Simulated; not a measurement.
# K4I3ClCo, r2SCAN: a self-consistent calculation at fixed positions

Program: an electronic-structure code (development build), plane waves with its own PAW datasets. The cell is a crystal's, with a point defect. It was generated, and needn't be a real material.

## Input

Lengths are in Å, energies in eV and positions fractional. Keys for the starting density, mixing and convergence are left out.

```yaml
crystal:
  lattice:
    - [7.150421, -0.00097, -0.013447]
    - [-0.00097, 7.045945, -0.026113]
    - [-0.013447, -0.026113, 7.145473]
  atoms:
    - { symbol: K, position: [0.987046, 0.001664, 0.011825] }
    - { symbol: K, position: [0.492448, 0.510604, 0.000488] }
    - { symbol: K, position: [0.513503, 0.004839, 0.509511] }
    - { symbol: K, position: [0.999251, 0.508899, 0.494195] }
    - { symbol: I, position: [0.019107, 0.515784, 0.00341] }
    - { symbol: I, position: [0.987979, 0.999442, 0.490507] }
    - { symbol: I, position: [0.50642, 0.006763, 5.5e-05] }
    - { symbol: Cl, position: [0.494977, 0.510953, 0.490144] }
    - { symbol: Co, position: [0.293198, 0.780766, 0.785901] }
kpoints:
  mp_grid: { grid: [3, 3, 3], shift: [0.5, 0.0, 0.5] }
magnetization:
  spin_polarized: false
scf:
  occupations: { method: fermi_dirac, width: 0.026 }
  lower_state_search: "off"
hamiltonian:
  pseudopotentials: { kind: paw }
  xc: r2scan
total_charge: 1
basis:
  ecutwfc: 500
```

## Result

- Free energy: -34981.7796 eV per cell, -3886.8644 eV per atom (its zero depends on the PAW datasets)
- Energy extrapolated to zero smearing: -34981.7461 eV per cell
- Valence electrons: 110
- k-points at the start of the run: 14
- Spin: not polarised

Electrons near each atom are the smooth valence density's integral over a sphere (radii in Å: K 1.40, I 1.40, Cl 1.28, Co 1.39). The spheres may overlap, only waves up to 11 Å⁻¹ are summed, and the values aren't ionic charges.

| Atom | Electrons |
|---|---|
| K 1 | 7.82 |
| K 2 | 7.82 |
| K 3 | 7.80 |
| K 4 | 7.79 |
| I 5 | 15.09 |
| I 6 | 15.08 |
| I 7 | 15.11 |
| Cl 8 | 6.13 |
| Co 9 | 15.94 |

Long-wave Fourier components of the smooth valence density, as its integral over the cell times exp(-iG·r), in electrons:

| h k l | d, Å | Re | Im |
|---|---|---|---|
| 1 0 0 | 7.150 | 4.71 | -14.7 |
| 0 0 1 | 7.145 | 12.5 | 13.5 |
| 0 1 0 | 7.046 | 12.1 | 17.6 |
| 1 0 -1 | 5.064 | -23.3 | 0.19 |
| 1 0 1 | 5.045 | 4.79 | -11.5 |
| 0 1 -1 | 5.035 | 6.59 | 1.09 |
| 1 -1 0 | 5.019 | -23.1 | 4.38 |
| 1 1 0 | 5.018 | 5.53 | -0.16 |
| 0 1 1 | 4.999 | -21.7 | 6.73 |
| 1 1 -1 | 4.122 | -21.0 | -10.1 |
| 1 -1 1 | 4.112 | -22.0 | -14.8 |
| 1 -1 -1 | 4.102 | -20.1 | 15.7 |
| 1 1 1 | 4.091 | -8.21 | 11.8 |
| 2 0 0 | 3.575 | 50.0 | 5.92 |

This state isn't known to be the ground state.
